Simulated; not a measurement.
# Fe4As2, PBE: a self-consistent calculation at fixed positions

Program: an electronic-structure code (development build), plane waves with its own PAW datasets. The cell matches entry 1011298 of the Crystallography Open Database, at 0.992 times its volume per atom.

## Input

Lengths are in Å, energies in eV and positions fractional. Keys for the starting density, mixing and convergence are left out.

```yaml
crystal:
  lattice:
    - [3.617244, 0.0, 0.0]
    - [0.0, 3.617244, 0.0]
    - [0.0, 0.0, 5.956934]
  atoms:
    - { symbol: Fe, position: [0.0, 0.0, 0.0] }
    - { symbol: Fe, position: [0.5, 0.5, 0.0] }
    - { symbol: Fe, position: [0.0, 0.5, 0.33] }
    - { symbol: Fe, position: [0.5, 0.0, 0.67] }
    - { symbol: As, position: [0.0, 0.5, 0.735] }
    - { symbol: As, position: [0.5, 0.0, 0.265] }
kpoints:
  mp_grid: { grid: [5, 5, 3], shift: [0.0, 0.0, 0.0] }
magnetization:
  spin_polarized: false
scf:
  occupations: { method: gaussian, width: 0.1143 }
  lower_state_search: "off"
hamiltonian:
  pseudopotentials: { kind: paw }
  xc: pbe
basis:
  ecutwfc: 420
```

## Result

- Free energy: -27633.5915 eV per cell, -4605.5986 eV per atom (its zero depends on the PAW datasets)
- Energy extrapolated to zero smearing: -27633.5345 eV per cell
- Valence electrons: 94
- k-points at the start of the run: 12
- Spin: not polarised

Electrons near each atom are the smooth valence density's integral over a sphere (radii in Å: Fe 1.40, As 1.40). The spheres may overlap, only waves up to 11 Å⁻¹ are summed, and the values aren't ionic charges.

| Atom | Electrons |
|---|---|
| Fe 1 | 16.27 |
| Fe 2 | 16.27 |
| Fe 3 | 15.73 |
| Fe 4 | 15.73 |
| As 5 | 14.57 |
| As 6 | 14.57 |

Long-wave Fourier components of the smooth valence density, as its integral over the cell times exp(-iG·r), in electrons:

| h k l | d, Å | Re | Im |
|---|---|---|---|
| 0 0 1 | 5.957 | 12.6 | 0.00 |
| 0 1 1 | 3.092 | 0.00 | 0.07 |
| 0 1 -1 | 3.092 | 0.00 | -0.07 |
| 1 0 1 | 3.092 | 0.00 | -0.07 |
| 1 0 -1 | 3.092 | 0.00 | 0.07 |
| 0 0 2 | 2.978 | -8.95 | 0.00 |
| 1 1 0 | 2.558 | -17.9 | 0.00 |
| 1 -1 0 | 2.558 | -17.9 | 0.00 |
| 1 1 1 | 2.350 | 30.2 | 0.00 |
| 1 1 -1 | 2.350 | 30.2 | 0.00 |
| 1 -1 1 | 2.350 | 30.2 | 0.00 |
| 1 -1 -1 | 2.350 | 30.2 | 0.00 |
| 0 1 2 | 2.299 | 0.00 | -13.0 |
| 0 1 -2 | 2.299 | 0.00 | 13.0 |

This state isn't known to be the ground state.
